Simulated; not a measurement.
# CaCN2, a composed functional: a self-consistent calculation at fixed positions

Program: an electronic-structure code (development build), plane waves with its own PAW datasets. The cell is strained, with displaced atoms. It was generated, and needn't be a real material.

## Input

Lengths are in Å, energies in eV and positions fractional. Keys for the starting density, mixing and convergence are left out.

```yaml
crystal:
  lattice:
    - [1.432164, -3.593524, -0.018525]
    - [-0.088099, 2.0353, -3.25248]
    - [3.480011, 3.501659, 0.099861]
  atoms:
    - { symbol: Ca, position: [0.017936, 0.010924, 0.001298] }
    - { symbol: C, position: [0.509634, 0.487515, 0.510126] }
    - { symbol: "N", position: [0.369173, 0.625926, 0.101613] }
    - { symbol: "N", position: [0.656855, 0.394322, 0.901793] }
kpoints:
  mp_grid: { grid: [3, 3, 2], shift: [0, 0, 0] }
magnetization:
  spin_polarized: false
scf:
  occupations: { method: fermi_dirac }
hamiltonian:
  pseudopotentials: { kind: paw }
  xc: { preset: r2scan0, exx: 0.066 }
basis:
  ecutwfc: 500
```

## Result

The hybrid ran on the mesh above. Its free energy and density were then corrected to a 6×6×4 mesh, by adding the change that an r2SCAN run showed between the two meshes.

- Free energy: -2835.7674 eV per cell, -708.9419 eV per atom (its zero depends on the PAW datasets)
- Valence electrons: 24
- k-points at the start of the run: 10
- Spin: not polarised

Electrons near each atom are the smooth valence density's integral over a sphere (radii in Å: Ca 1.40, C 1.06, N 1.02). The spheres may overlap, only waves up to 11 Å⁻¹ are summed, and the values aren't ionic charges.

| Atom | Electrons |
|---|---|
| Ca 1 | 8.91 |
| C 2 | 3.23 |
| N 3 | 4.59 |
| N 4 | 4.61 |

Long-wave Fourier components of the smooth valence density, as the integral over the cell of the density times exp(-iG·r), in electrons:

| h k l | d, Å | Re | Im |
|---|---|---|---|
| 0 0 1 | 4.454 | 11.3 | 0.04 |
| 0 1 0 | 3.274 | -1.65 | -0.27 |
| 1 0 0 | 3.223 | -0.75 | -0.18 |
| 1 -1 -1 | 3.215 | -0.84 | 0.00 |
| 1 0 -1 | 3.046 | 7.62 | -0.59 |
| 1 -1 0 | 3.012 | 7.40 | -0.53 |
| 0 1 1 | 2.902 | 6.19 | -0.29 |
| 0 1 -1 | 2.435 | 0.88 | 0.24 |
| 1 -1 -2 | 2.331 | 0.93 | -0.17 |
| 1 0 1 | 2.321 | 0.93 | -0.26 |
| 0 0 2 | 2.227 | 7.08 | -0.30 |
| 1 0 -2 | 2.132 | 5.34 | -0.64 |
| 1 -1 1 | 2.111 | 5.22 | -0.01 |
| 0 1 2 | 2.021 | 4.26 | -0.41 |

This state isn't known to be the ground state.
